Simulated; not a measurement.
# Rb2Pa2F12, r2SCAN: a self-consistent calculation at fixed positions

Program: an electronic-structure code (development build), plane waves with its own PAW datasets. The cell is strained, with displaced atoms. It was generated, and needn't be a real material.

## Input

Lengths are in Å, energies in eV and positions fractional. Keys for the starting density, mixing and convergence are left out.

```yaml
crystal:
  lattice:
    - [4.099547, 6.1232, 0.000238]
    - [4.102423, -6.125125, -0.024823]
    - [0.017903, -0.012214, -6.037317]
  atoms:
    - { symbol: Rb, position: [0.256437, 0.754784, 0.535113] }
    - { symbol: Rb, position: [0.747544, 0.243562, 0.448326] }
    - { symbol: Pa, position: [0.486633, 0.980266, 0.010104] }
    - { symbol: Pa, position: [0.995672, 0.490432, 0.017905] }
    - { symbol: F, position: [0.455177, 0.576301, 0.84269] }
    - { symbol: F, position: [0.078217, 0.924341, 0.8621] }
    - { symbol: F, position: [0.566647, 0.428426, 0.139918] }
    - { symbol: F, position: [0.912627, 0.07305, 0.144584] }
    - { symbol: F, position: [0.685547, 0.925411, 0.7369] }
    - { symbol: F, position: [0.827742, 0.57151, 0.752232] }
    - { symbol: F, position: [0.935901, 0.690161, 0.242626] }
    - { symbol: F, position: [0.585987, 0.816138, 0.234316] }
    - { symbol: F, position: [0.304282, 0.086892, 0.260411] }
    - { symbol: F, position: [0.18021, 0.440403, 0.2591] }
    - { symbol: F, position: [0.059041, 0.311415, 0.749401] }
    - { symbol: F, position: [0.421016, 0.178624, 0.770833] }
kpoints:
  mp_grid: { grid: [3, 3, 3], shift: [0.5, 0.5, 0.5] }
magnetization:
  spin_polarized: false
scf:
  occupations: { method: methfessel_paxton, width: 0.0281 }
  lower_state_search: "off"
hamiltonian:
  pseudopotentials: { kind: paw }
  xc: r2scan
basis:
  ecutwfc: 500
```

## Result

- Free energy: -43596.4910 eV per cell, -2724.7807 eV per atom (its zero depends on the PAW datasets)
- Energy extrapolated to zero smearing: -43596.4910 eV per cell
- Valence electrons: 128
- k-points at the start of the run: 14
- Spin: not polarised

Electrons near each atom are the smooth valence density's integral over a sphere (radii in Å: Rb 1.40, Pa 1.40, F 0.96). The spheres may overlap, only waves up to 11 Å⁻¹ are summed, and the values aren't ionic charges.

| Atom | Electrons |
|---|---|
| Rb 1 | 7.48 |
| Rb 2 | 7.49 |
| Pa 3 | 9.44 |
| Pa 4 | 9.52 |
| F 5 | 6.54 |
| F 6 | 6.55 |
| F 7 | 6.55 |
| F 8 | 6.57 |
| F 9 | 6.62 |
| F 10 | 6.64 |
| F 11 | 6.66 |
| F 12 | 6.67 |
| F 13 | 6.62 |
| F 14 | 6.69 |
| F 15 | 6.64 |
| F 16 | 6.63 |

Long-wave Fourier components of the smooth valence density, as the integral over the cell of the density times exp(-iG·r), in electrons:

| h k l | d, Å | Re | Im |
|---|---|---|---|
| 0 1 0 | 6.816 | 0.56 | 0.99 |
| 1 0 0 | 6.814 | 0.56 | 0.83 |
| 1 -1 0 | 6.124 | -13.4 | 0.59 |
| 0 0 1 | 6.037 | 22.0 | -1.98 |
| 0 1 1 | 4.536 | -0.51 | 0.94 |
| 1 0 1 | 4.525 | -0.94 | -0.26 |
| 1 0 -1 | 4.513 | -0.14 | 2.05 |
| 0 1 -1 | 4.503 | 0.40 | 0.21 |
| 1 -1 -1 | 4.308 | 5.73 | -2.70 |
| 1 -1 1 | 4.291 | 7.33 | -0.37 |
| 1 1 0 | 4.101 | -15.3 | -2.13 |
| 1 -2 0 | 3.656 | 0.57 | 0.28 |
| 2 -1 0 | 3.654 | -7.24 | 0.17 |
| 0 2 0 | 3.408 | 13.6 | 0.62 |

This state isn't known to be the ground state.
